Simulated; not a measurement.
# O2SeLa2, a composed functional: a self-consistent calculation at fixed positions

Program: an electronic-structure code (development build), plane waves with its own PAW datasets. The cell is a known structure type with other elements put in, then strained and with its atoms displaced. It was generated, and needn't be a real material.

## Input

Lengths are in Å, energies in eV and positions fractional. Keys for the starting density, mixing and convergence are left out.

```yaml
crystal:
  lattice:
    - [4.255391, -0.084112, -0.052485]
    - [-2.200538, 3.4031, 0.159817]
    - [-0.092048, 0.270505, 7.205905]
  atoms:
    - { symbol: O, position: [0.31877, 0.669148, 0.617809] }
    - { symbol: O, position: [0.621917, 0.315742, 0.370754] }
    - { symbol: Se, position: [0.987868, 0.980095, 0.989826] }
    - { symbol: La, position: [0.32609, 0.676373, 0.28722] }
    - { symbol: La, position: [0.664169, 0.345945, 0.717893] }
kpoints:
  mp_grid: { grid: [3, 3, 2], shift: [0, 0, 0] }
magnetization:
  spin_polarized: false
scf:
  occupations: { method: fermi_dirac }
hamiltonian:
  pseudopotentials: { kind: paw }
  xc: { preset: r2scan0, exx: 0.205 }
basis:
  ecutwfc: 500
```

## Result

The hybrid ran on the mesh above. Its free energy and density were then corrected to a 5×5×3 mesh, by adding the change that an r2SCAN run showed between the two meshes.

- Free energy: -19154.7654 eV per cell, -3830.9531 eV per atom (its zero depends on the PAW datasets)
- Valence electrons: 50
- k-points at the start of the run: 10
- Spin: not polarised

Electrons near each atom are the smooth valence density's integral over a sphere (radii in Å: O 0.95, Se 1.40, La 1.40). The spheres may overlap, only waves up to 11 Å⁻¹ are summed, and the values aren't ionic charges.

| Atom | Electrons |
|---|---|
| O 1 | 5.73 |
| O 2 | 5.73 |
| Se 3 | 15.22 |
| La 4 | 8.19 |
| La 5 | 8.15 |

Long-wave Fourier components of the smooth valence density, as the integral over the cell of the density times exp(-iG·r), in electrons:

| h k l | d, Å | Re | Im |
|---|---|---|---|
| 0 0 1 | 7.188 | 2.82 | 0.72 |
| 1 -1 0 | 3.657 | 2.11 | -1.83 |
| 0 0 2 | 3.594 | 2.89 | 1.89 |
| 1 0 0 | 3.527 | 1.27 | -0.35 |
| 0 1 0 | 3.352 | 2.35 | 1.60 |
| 1 -1 -1 | 3.343 | 14.3 | -1.17 |
| 1 0 1 | 3.194 | 14.0 | 3.62 |
| 1 -1 1 | 3.182 | 17.1 | 0.43 |
| 1 0 -1 | 3.140 | 18.1 | 0.30 |
| 0 1 1 | 3.131 | 16.3 | 1.20 |
| 0 1 -1 | 2.953 | 13.8 | 1.07 |
| 1 -1 -2 | 2.646 | 7.53 | -1.59 |
| 0 1 2 | 2.550 | 17.1 | 3.24 |
| 1 0 2 | 2.545 | 7.74 | 0.26 |

This state isn't known to be the ground state.
